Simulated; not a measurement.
# F12K2Nb2, a composed functional: a self-consistent calculation at fixed positions

Program: an electronic-structure code (development build), plane waves with its own PAW datasets. The cell is a slab in vacuum. It was generated, and needn't be a real material.

## Input

Lengths are in Å, energies in eV and positions fractional. Keys for the starting density, mixing and convergence are left out.

```yaml
crystal:
  lattice:
    - [10.18157, 0.0, 0.0]
    - [-0.215479, -5.339701, 0.0]
    - [0.0, 0.0, 21.13454967]
  atoms:
    - { symbol: F, position: [0.121849, 0.165427, 0.59495289] }
    - { symbol: F, position: [0.898156, 0.750734, 0.55940763] }
    - { symbol: F, position: [0.113271, 0.894054, 0.45975189] }
    - { symbol: F, position: [0.908173, 0.286061, 0.49527193] }
    - { symbol: F, position: [0.614542, 0.148663, 0.45913059] }
    - { symbol: F, position: [0.397856, 0.740588, 0.4982986] }
    - { symbol: F, position: [0.623455, 0.907514, 0.59363674] }
    - { symbol: F, position: [0.40084, 0.316599, 0.56003104] }
    - { symbol: F, position: [0.254948, 0.747355, 0.59781495] }
    - { symbol: F, position: [0.752509, 0.718978, 0.45603458] }
    - { symbol: F, position: [0.252406, 0.299237, 0.45430236] }
    - { symbol: F, position: [0.763974, 0.329865, 0.59622842] }
    - { symbol: K, position: [0.00129, 0.498141, 0.40218505] }
    - { symbol: K, position: [0.502907, 0.503741, 0.40634365] }
    - { symbol: Nb, position: [0.260784, 0.024247, 0.52850009] }
    - { symbol: Nb, position: [0.757283, 0.038284, 0.52603239] }
kpoints:
  mp_grid: { grid: [2, 4, 1], shift: [0.0, 0.5, 0.0] }
magnetization:
  spin_polarized: false
scf:
  occupations: { method: fermi_dirac }
  lower_state_search: "off"
hamiltonian:
  pseudopotentials: { kind: paw }
  xc: { exchange: { slater: 0.54, rpw86: 0.46 }, correlation: pbe }
efield:
  axis: 3
  dipole_correction: true
  amplitude: 0.085
basis:
  ecutwfc: 420
```

## Result

- Free energy: -21586.0813 eV per cell, -1349.1301 eV per atom (its zero depends on the PAW datasets)
- Energy extrapolated to zero smearing: -21586.0812 eV per cell
- Valence electrons: 128
- k-points at the start of the run: 4
- Spin: not polarised

Electrons near each atom are the smooth valence density's integral over a sphere (radii in Å: F 0.96, K 1.40, Nb 1.40). The spheres may overlap, only waves up to 11 Å⁻¹ are summed, and the values aren't ionic charges.

| Atom | Electrons |
|---|---|
| F 1 | 6.52 |
| F 2 | 6.51 |
| F 3 | 6.61 |
| F 4 | 6.62 |
| F 5 | 6.63 |
| F 6 | 6.59 |
| F 7 | 6.54 |
| F 8 | 6.53 |
| F 9 | 6.55 |
| F 10 | 6.61 |
| F 11 | 6.63 |
| F 12 | 6.53 |
| K 13 | 7.80 |
| K 14 | 7.81 |
| Nb 15 | 10.78 |
| Nb 16 | 10.80 |

Long-wave Fourier components of the smooth valence density, as its integral over the cell times exp(-iG·r), in electrons:

| h k l | d, Å | Re | Im |
|---|---|---|---|
| 0 0 1 | 21.134 | -117 | 8.02 |
| 0 0 2 | 10.567 | 86.4 | -13.1 |
| 1 0 0 | 10.173 | 0.44 | -0.10 |
| 1 0 1 | 9.167 | 0.04 | -0.05 |
| 1 0 -1 | 9.167 | -0.53 | 0.09 |
| 1 0 2 | 7.329 | -0.66 | 0.26 |
| 1 0 -2 | 7.329 | 0.22 | 0.12 |
| 0 0 3 | 7.045 | -47.5 | 13.4 |
| 1 0 3 | 5.792 | 1.03 | -0.38 |
| 1 0 -3 | 5.792 | 0.20 | -0.40 |
| 0 1 0 | 5.340 | 11.6 | -5.17 |
| 0 0 4 | 5.284 | 11.7 | -8.70 |
| 0 1 1 | 5.177 | -12.1 | 16.6 |
| 0 1 -1 | 5.177 | -13.5 | -6.89 |

This state isn't known to be the ground state.
